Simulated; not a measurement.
# Cs3GaF6, a composed functional: a self-consistent calculation at fixed positions

Program: an electronic-structure code (development build), plane waves with its own PAW datasets. The cell is strained, with displaced atoms. It was generated, and needn't be a real material.

## Input

Lengths are in Å, energies in eV and positions fractional. Keys for the starting density, mixing and convergence are left out.

```yaml
crystal:
  lattice:
    - [0.002894, 4.700417, 4.695022]
    - [4.698571, 0.003371, 4.694545]
    - [4.696437, 4.697806, 0.005505]
  atoms:
    - { symbol: Cs, position: [0.755719, 0.765067, 0.751498] }
    - { symbol: Cs, position: [0.264246, 0.264294, 0.240216] }
    - { symbol: Cs, position: [0.0125, 0.988909, 0.004975] }
    - { symbol: Ga, position: [0.498257, 0.502446, 0.507311] }
    - { symbol: F, position: [0.288475, 0.714032, 0.688977] }
    - { symbol: F, position: [0.703602, 0.283806, 0.719525] }
    - { symbol: F, position: [0.698982, 0.305337, 0.293522] }
    - { symbol: F, position: [0.287533, 0.731515, 0.299664] }
    - { symbol: F, position: [0.721304, 0.711512, 0.285842] }
    - { symbol: F, position: [0.341783, 0.281227, 0.685574] }
kpoints:
  mp_grid: { grid: [2, 2, 2], shift: [0, 0, 0] }
magnetization:
  spin_polarized: false
scf:
  occupations: { method: fermi_dirac, width: 0.0115 }
hamiltonian:
  pseudopotentials: { kind: paw }
  xc: { exchange: pbe, correlation: pbe, exx: { coeff: 0.083 } }
basis:
  ecutwfc: 420
```

## Result

The hybrid ran on the mesh above. Its free energy and density were then corrected to a 4×4×4 mesh, by adding the change that a PBE run showed between the two meshes.

- Free energy: -25660.1278 eV per cell, -2566.0128 eV per atom (its zero depends on the PAW datasets)
- Valence electrons: 82
- k-points at the start of the run: 8
- Spin: not polarised

Electrons near each atom are the smooth valence density's integral over a sphere (radii in Å: Cs 1.40, Ga 1.40, F 0.96). The spheres may overlap, only waves up to 11 Å⁻¹ are summed, and the values aren't ionic charges.

| Atom | Electrons |
|---|---|
| Cs 1 | 6.68 |
| Cs 2 | 6.68 |
| Cs 3 | 6.75 |
| Ga 4 | 13.20 |
| F 5 | 6.74 |
| F 6 | 6.72 |
| F 7 | 6.72 |
| F 8 | 6.72 |
| F 9 | 6.71 |
| F 10 | 6.77 |

Long-wave Fourier components of the smooth valence density, as its integral over the cell times exp(-iG·r), in electrons:

| h k l | d, Å | Re | Im |
|---|---|---|---|
| 1 1 1 | 5.426 | -17.6 | 0.86 |
| 1 0 0 | 5.422 | -17.2 | 0.19 |
| 0 1 0 | 5.421 | -13.7 | 0.86 |
| 0 0 1 | 5.418 | -16.1 | -0.12 |
| 1 0 1 | 4.697 | 19.6 | -0.39 |
| 0 1 1 | 4.696 | 20.3 | 0.42 |
| 1 1 0 | 4.692 | 20.7 | 2.92 |
| 2 1 1 | 3.322 | 13.3 | 1.75 |
| 1 1 2 | 3.321 | 13.1 | -1.30 |
| 1 2 1 | 3.321 | 11.7 | -2.66 |
| 1 -1 0 | 3.321 | 11.0 | -4.41 |
| 0 1 -1 | 3.318 | 11.0 | -1.02 |
| 1 0 -1 | 3.317 | 13.6 | 3.43 |
| 2 1 2 | 2.834 | -5.27 | -0.43 |

This state isn't known to be the ground state.
